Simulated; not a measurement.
# Se12Cs6Ge3, PBE: a self-consistent calculation at fixed positions

Program: an electronic-structure code (development build), plane waves with its own PAW datasets. The cell is a slab in vacuum. It was generated, and needn't be a real material.

## Input

Lengths are in Å, energies in eV and positions fractional. Keys for the starting density, mixing and convergence are left out.

```yaml
crystal:
  lattice:
    - [13.697888, 0.0, 0.0]
    - [-0.023413, -4.224931, 0.0]
    - [0.0, 0.0, 18.420827]
  atoms:
    - { symbol: Se, position: [0.817631, 0.307254, 0.098248] }
    - { symbol: Se, position: [0.723827, 0.815405, 0.288633] }
    - { symbol: Se, position: [0.633559, 0.307014, 0.471599] }
    - { symbol: Se, position: [0.113845, 0.302537, 0.038712] }
    - { symbol: Se, position: [0.020389, 0.815036, 0.228329] }
    - { symbol: Se, position: [0.922162, 0.316781, 0.413873] }
    - { symbol: Cs, position: [0.271478, 0.822139, 0.013304] }
    - { symbol: Cs, position: [0.177567, 0.310574, 0.199176] }
    - { symbol: Cs, position: [0.082144, 0.811837, 0.386064] }
    - { symbol: Cs, position: [0.659608, 0.809811, 0.126646] }
    - { symbol: Cs, position: [0.566309, 0.312032, 0.310866] }
    - { symbol: Cs, position: [0.474159, 0.839593, 0.499484] }
    - { symbol: Ge, position: [0.968156, 0.799272, 0.071278] }
    - { symbol: Ge, position: [0.867257, 0.315031, 0.256195] }
    - { symbol: Ge, position: [0.776612, 0.798391, 0.443905] }
    - { symbol: Se, position: [0.323087, 0.816411, 0.17238] }
    - { symbol: Se, position: [0.229911, 0.321417, 0.356958] }
    - { symbol: Se, position: [0.135704, 0.802247, 0.541724] }
    - { symbol: Se, position: [0.511974, 0.303241, 0.156886] }
    - { symbol: Se, position: [0.419802, 0.802651, 0.33884] }
    - { symbol: Se, position: [0.326018, 0.309058, 0.527553] }
kpoints:
  mp_grid: { grid: [2, 4, 1], shift: [0.0, 0.0, 0.0] }
magnetization:
  spin_polarized: false
scf:
  occupations: { method: fermi_dirac, width: 0.032 }
  lower_state_search: "off"
hamiltonian:
  pseudopotentials: { kind: paw }
  xc: pbe
basis:
  ecutwfc: 420
```

## Result

- Free energy: -112532.3056 eV per cell, -5358.6812 eV per atom (its zero depends on the PAW datasets)
- Energy extrapolated to zero smearing: -112532.2549 eV per cell
- Valence electrons: 288
- k-points at the start of the run: 6
- Spin: not polarised

Electrons near each atom are the smooth valence density's integral over a sphere (radii in Å: Se 1.40, Cs 1.40, Ge 1.40). The spheres may overlap, only waves up to 11 Å⁻¹ are summed, and the values aren't ionic charges.

| Atom | Electrons |
|---|---|
| Se 1 | 14.88 |
| Se 2 | 14.94 |
| Se 3 | 14.92 |
| Se 4 | 14.96 |
| Se 5 | 14.93 |
| Se 6 | 14.85 |
| Cs 7 | 6.76 |
| Cs 8 | 6.80 |
| Cs 9 | 6.81 |
| Cs 10 | 6.78 |
| Cs 11 | 6.82 |
| Cs 12 | 6.76 |
| Ge 13 | 12.31 |
| Ge 14 | 12.35 |
| Ge 15 | 12.33 |
| Se 16 | 14.81 |
| Se 17 | 14.76 |
| Se 18 | 14.59 |
| Se 19 | 14.83 |
| Se 20 | 14.79 |
| Se 21 | 14.67 |

Long-wave Fourier components of the smooth valence density, as its integral over the cell times exp(-iG·r), in electrons:

| h k l | d, Å | Re | Im |
|---|---|---|---|
| 0 0 1 | 18.421 | -37.6 | -155 |
| 1 0 0 | 13.698 | 17.7 | -9.84 |
| 1 0 1 | 10.992 | 34.6 | -7.66 |
| 1 0 -1 | 10.992 | 7.55 | 7.23 |
| 0 0 2 | 9.210 | 24.3 | -12.2 |
| 1 0 2 | 7.643 | -3.43 | -19.7 |
| 1 0 -2 | 7.643 | 22.6 | -9.01 |
| 2 0 0 | 6.849 | -12.5 | 3.75 |
| 2 0 1 | 6.420 | 27.7 | 0.69 |
| 2 0 -1 | 6.420 | -0.63 | 2.48 |
| 0 0 3 | 6.140 | -27.5 | -28.8 |
| 1 0 3 | 5.603 | 46.1 | -18.2 |
| 1 0 -3 | 5.603 | -0.86 | 4.65 |
| 2 0 2 | 5.496 | -14.0 | -24.4 |

This state isn't known to be the ground state.
